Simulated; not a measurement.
# Rb2O6N2, r2SCAN: a self-consistent calculation at fixed positions

Program: an electronic-structure code (development build), plane waves with its own PAW datasets. The cell matches entry 2106532 of the Crystallography Open Database, at 1.047 times its volume per atom.

## Input

Lengths are in Å, energies in eV and positions fractional. Keys for the starting density, mixing and convergence are left out.

```yaml
crystal:
  lattice:
    - [5.753905, 0.0, 0.0]
    - [0.0, 5.260452, 0.0]
    - [0.0, 0.0, 4.871579]
  atoms:
    - { symbol: Rb, position: [0.0, 0.5, 0.6] }
    - { symbol: Rb, position: [0.5, 0.0, 0.4] }
    - { symbol: O, position: [0.0, 0.0, 0.26] }
    - { symbol: O, position: [0.5, 0.5, 0.74] }
    - { symbol: O, position: [0.19, 0.0, 0.87] }
    - { symbol: O, position: [0.81, 0.0, 0.87] }
    - { symbol: O, position: [0.69, 0.5, 0.13] }
    - { symbol: O, position: [0.31, 0.5, 0.13] }
    - { symbol: "N", position: [0.0, 0.0, 0.0] }
    - { symbol: "N", position: [0.5, 0.5, 0.0] }
kpoints:
  mp_grid: { grid: [3, 4, 4], shift: [0.5, 0.5, 0.5] }
magnetization:
  spin_polarized: false
scf:
  occupations: { method: fermi_dirac }
  lower_state_search: "off"
hamiltonian:
  pseudopotentials: { kind: paw }
  xc: r2scan
basis:
  ecutwfc: 500
```

## Result

- Free energy: -10732.0216 eV per cell, -1073.2022 eV per atom (its zero depends on the PAW datasets)
- Energy extrapolated to zero smearing: -10732.0216 eV per cell
- Valence electrons: 64
- k-points at the start of the run: 8
- Spin: not polarised

Electrons near each atom are the smooth valence density's integral over a sphere (radii in Å: Rb 1.40, O 0.95, N 1.02). The spheres may overlap, only waves up to 11 Å⁻¹ are summed, and the values aren't ionic charges.

| Atom | Electrons |
|---|---|
| Rb 1 | 7.47 |
| Rb 2 | 7.47 |
| O 3 | 5.97 |
| O 4 | 5.97 |
| O 5 | 5.97 |
| O 6 | 5.97 |
| O 7 | 5.97 |
| O 8 | 5.97 |
| N 9 | 6.62 |
| N 10 | 6.62 |

Long-wave Fourier components of the smooth valence density, as the integral over the cell of the density times exp(-iG·r), in electrons:

| h k l | d, Å | Re | Im |
|---|---|---|---|
| 0 0 1 | 4.872 | 11.5 | 0.00 |
| 1 1 0 | 3.882 | 13.6 | 0.00 |
| 1 -1 0 | 3.882 | 13.6 | 0.00 |
| 1 0 1 | 3.718 | 0.00 | 1.62 |
| 1 0 -1 | 3.718 | 0.00 | -1.62 |
| 0 1 1 | 3.574 | 0.00 | -1.52 |
| 0 1 -1 | 3.574 | 0.00 | 1.52 |
| 1 1 1 | 3.036 | 16.5 | 0.00 |
| 1 1 -1 | 3.036 | 16.5 | 0.00 |
| 1 -1 1 | 3.036 | 16.5 | 0.00 |
| 1 -1 -1 | 3.036 | 16.5 | 0.00 |
| 2 0 0 | 2.877 | 9.17 | 0.00 |
| 0 2 0 | 2.630 | 36.4 | 0.00 |
| 2 0 1 | 2.477 | -8.50 | 0.00 |

This state isn't known to be the ground state.
